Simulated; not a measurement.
# SLa, PBE with spin-orbit coupling: a self-consistent calculation at fixed positions

Program: an electronic-structure code (development build), plane waves with its own PAW datasets. The cell is a crystal's, with a point defect. It was generated, and needn't be a real material.

## Input

Lengths are in Å, energies in eV and positions fractional. Keys for the starting density, mixing and convergence are left out.

```yaml
crystal:
  lattice:
    - [-0.066935, 2.968111, 3.044132]
    - [2.91837, 0.0366, 2.940597]
    - [2.848895, 2.795102, 0.106075]
  atoms:
    - { symbol: S, position: [0.435136, 0.521404, 0.503541] }
    - { symbol: La, position: [0.023379, 0.041, 0.931506] }
kpoints:
  mp_grid: { grid: [5, 5, 6], shift: [0.5, 0.0, 0.5] }
magnetization:
  noncollinear: true
  spin_orbit: true
scf:
  occupations: { method: fermi_dirac, width: 0.0119 }
hamiltonian:
  pseudopotentials: { kind: paw_fr }
  xc: pbe
basis:
  ecutwfc: 420
```

## Result

- Free energy: -7161.3402 eV per cell, -3580.6701 eV per atom (its zero depends on the PAW datasets)
- Energy extrapolated to zero smearing: -7161.3398 eV per cell
- Valence electrons: 17
- k-points at the start of the run: 75
- Spin: spinor wavefunctions, with every site's spin moment under 0.01 μB

Electrons near each atom are the smooth valence density's integral over a sphere (radii in Å: S 1.32, La 1.40). The spheres may overlap, only waves up to 11 Å⁻¹ are summed, and the values aren't ionic charges.

| Atom | Electrons |
|---|---|
| S 1 | 5.51 |
| La 2 | 8.33 |

Long-wave Fourier components of the smooth valence density, as its integral over the cell times exp(-iG·r), in electrons:

| h k l | d, Å | Re | Im |
|---|---|---|---|
| 1 0 0 | 3.488 | 1.95 | -2.10 |
| 1 1 1 | 3.381 | 1.73 | -0.69 |
| 0 1 0 | 3.326 | 1.46 | -0.77 |
| 0 0 1 | 3.219 | 1.10 | 1.97 |
| 1 1 0 | 2.933 | 6.03 | -0.81 |
| 0 1 1 | 2.915 | 6.28 | 0.26 |
| 1 0 1 | 2.855 | 5.79 | 1.95 |
| 2 1 1 | 2.124 | 2.57 | 0.46 |
| 1 -1 0 | 2.090 | 2.51 | 0.71 |
| 1 2 1 | 2.071 | 2.49 | -0.24 |
| 1 0 -1 | 2.064 | 2.19 | -0.45 |
| 1 1 2 | 1.993 | 2.02 | 0.80 |
| 0 1 -1 | 1.976 | 1.78 | -0.92 |
| 2 1 0 | 1.807 | 0.49 | -0.73 |

This state isn't known to be the ground state.
